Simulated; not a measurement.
# Sr4Ag4Rb4, PBE: a self-consistent calculation at fixed positions

Program: an electronic-structure code (development build), plane waves with its own PAW datasets. The cell is disordered. It was generated, and needn't be a real material.

## Input

Lengths are in Å, energies in eV and positions fractional. Keys for the starting density, mixing and convergence are left out.

```yaml
crystal:
  lattice:
    - [6.856558, -0.836777, 1.287178]
    - [0.269972, 8.330045, 0.83128]
    - [-1.036226, 2.444386, 7.034873]
  atoms:
    - { symbol: Sr, position: [0.085483, 0.881934, 0.446831] }
    - { symbol: Sr, position: [0.082958, 0.020615, 0.965617] }
    - { symbol: Sr, position: [0.630833, 0.514913, 0.321556] }
    - { symbol: Sr, position: [0.694747, 0.055487, 0.538863] }
    - { symbol: Ag, position: [0.680877, 0.956217, 0.192903] }
    - { symbol: Ag, position: [0.937432, 0.232507, 0.176515] }
    - { symbol: Ag, position: [0.557308, 0.705436, 0.559229] }
    - { symbol: Ag, position: [0.040931, 0.315031, 0.481924] }
    - { symbol: Rb, position: [0.855743, 0.677448, 0.886714] }
    - { symbol: Rb, position: [0.354594, 0.709389, 0.925137] }
    - { symbol: Rb, position: [0.380957, 0.238629, 0.16982] }
    - { symbol: Rb, position: [0.719741, 0.301689, 0.796995] }
kpoints:
  mp_grid: { grid: [3, 3, 3], shift: [0.0, 0.0, 0.5] }
magnetization:
  spin_polarized: false
scf:
  occupations: { method: fermi_dirac }
  lower_state_search: "off"
hamiltonian:
  pseudopotentials: { kind: paw }
  xc: pbe
basis:
  ecutwfc: 420
```

## Result

- Free energy: -57601.9659 eV per cell, -4800.1638 eV per atom (its zero depends on the PAW datasets)
- Energy extrapolated to zero smearing: -57601.7910 eV per cell
- Valence electrons: 152
- k-points at the start of the run: 14
- Spin: not polarised

Electrons near each atom are the smooth valence density's integral over a sphere (radii in Å: Sr 1.40, Ag 1.40, Rb 1.40). The spheres may overlap, only waves up to 11 Å⁻¹ are summed, and the values aren't ionic charges.

| Atom | Electrons |
|---|---|
| Sr 1 | 8.07 |
| Sr 2 | 8.10 |
| Sr 3 | 8.09 |
| Sr 4 | 8.18 |
| Ag 5 | 18.10 |
| Ag 6 | 18.18 |
| Ag 7 | 18.12 |
| Ag 8 | 18.00 |
| Rb 9 | 7.56 |
| Rb 10 | 7.52 |
| Rb 11 | 7.55 |
| Rb 12 | 7.56 |

Long-wave Fourier components of the smooth valence density, as its integral over the cell times exp(-iG·r), in electrons:

| h k l | d, Å | Re | Im |
|---|---|---|---|
| 0 1 0 | 7.612 | 14.2 | -10.2 |
| 1 0 0 | 7.007 | 8.42 | 32.2 |
| 0 0 1 | 6.849 | -13.2 | -25.2 |
| 0 1 1 | 6.630 | -10.9 | -19.0 |
| 1 -1 0 | 5.358 | 7.08 | 43.8 |
| 1 1 0 | 4.973 | 4.10 | -30.0 |
| 1 0 1 | 4.971 | 13.0 | -10.5 |
| 1 -1 -1 | 4.907 | -23.0 | -14.6 |
| 1 0 -1 | 4.828 | -4.32 | 4.77 |
| 1 1 1 | 4.730 | 10.8 | 23.6 |
| 0 1 -1 | 4.287 | 30.9 | 10.2 |
| 0 2 1 | 4.127 | 18.5 | -19.7 |
| 0 2 0 | 3.806 | -25.0 | 2.54 |
| 1 -1 1 | 3.759 | 13.4 | -18.0 |

This state isn't known to be the ground state.
